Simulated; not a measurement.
# InNSc3Se3Na6, PBE: a self-consistent calculation at fixed positions

Program: an electronic-structure code (development build), plane waves with its own PAW datasets. The cell is a stack of two films. It was generated, and needn't be a real material.

## Input

Lengths are in Å, energies in eV and positions fractional. Keys for the starting density, mixing and convergence are left out.

```yaml
crystal:
  lattice:
    - [4.664647, -0.164422, -0.047747]
    - [-0.164422, 4.661377, 0.125957]
    - [-0.16408, 0.432844, 15.918046]
  atoms:
    - { symbol: In, position: [0.286609, 0.059571, 0.196168] }
    - { symbol: "N", position: [0.7797, 0.579026, 0.071631] }
    - { symbol: Sc, position: [0.281378, 0.572849, 0.066633] }
    - { symbol: Sc, position: [0.775524, 0.099047, 0.065417] }
    - { symbol: Sc, position: [0.755076, 0.564466, 0.198979] }
    - { symbol: Se, position: [0.199345, 0.668036, 0.460234] }
    - { symbol: Se, position: [0.634436, 0.148951, 0.696884] }
    - { symbol: Se, position: [0.156035, 0.668489, 0.934366] }
    - { symbol: Na, position: [0.13202, 0.149427, 0.348382] }
    - { symbol: Na, position: [0.652, 0.664128, 0.583237] }
    - { symbol: Na, position: [0.207896, 0.151714, 0.804616] }
    - { symbol: Na, position: [0.652398, 0.667261, 0.353515] }
    - { symbol: Na, position: [0.176942, 0.16836, 0.582129] }
    - { symbol: Na, position: [0.673083, 0.664996, 0.802478] }
kpoints:
  mp_grid: { grid: [4, 4, 2], shift: [0.5, 0.0, 0.0] }
magnetization:
  spin_polarized: false
scf:
  occupations: { method: fermi_dirac }
  lower_state_search: "off"
hamiltonian:
  pseudopotentials: { kind: paw }
  xc: pbe
basis:
  ecutwfc: 420
```

## Result

- Free energy: -37724.1185 eV per cell, -2694.5799 eV per atom (its zero depends on the PAW datasets)
- Energy extrapolated to zero smearing: -37724.0473 eV per cell
- Valence electrons: 153
- k-points at the start of the run: 16
- Spin: not polarised

Electrons near each atom are the smooth valence density's integral over a sphere (radii in Å: In 1.40, N 1.02, Sc 1.40, Se 1.40, Na 1.40). The spheres may overlap, only waves up to 11 Å⁻¹ are summed, and the values aren't ionic charges.

| Atom | Electrons |
|---|---|
| In 1 | 11.58 |
| N 2 | 4.82 |
| Sc 3 | 9.89 |
| Sc 4 | 9.47 |
| Sc 5 | 9.70 |
| Se 6 | 15.02 |
| Se 7 | 15.07 |
| Se 8 | 15.18 |
| Na 9 | 8.39 |
| Na 10 | 8.27 |
| Na 11 | 8.30 |
| Na 12 | 8.35 |
| Na 13 | 8.28 |
| Na 14 | 8.28 |

Long-wave Fourier components of the smooth valence density, as its integral over the cell times exp(-iG·r), in electrons:

| h k l | d, Å | Re | Im |
|---|---|---|---|
| 0 0 1 | 15.899 | 5.68 | -4.46 |
| 0 0 2 | 7.949 | 1.14 | -10.8 |
| 0 0 3 | 5.300 | -2.36 | -12.2 |
| 1 0 0 | 4.655 | -0.72 | -12.1 |
| 0 1 0 | 4.648 | -6.99 | 13.9 |
| 0 1 1 | 4.526 | 2.80 | 9.89 |
| 1 0 -1 | 4.489 | 12.2 | 9.35 |
| 1 0 1 | 4.447 | -1.16 | -5.63 |
| 0 1 -1 | 4.399 | -13.9 | -3.29 |
| 0 1 2 | 4.109 | -41.3 | 17.3 |
| 1 0 -2 | 4.049 | -3.99 | -35.9 |
| 1 0 2 | 3.986 | 38.2 | -7.95 |
| 0 0 4 | 3.975 | -5.13 | -2.17 |
| 0 1 -2 | 3.922 | -0.34 | 34.8 |

This state isn't known to be the ground state.
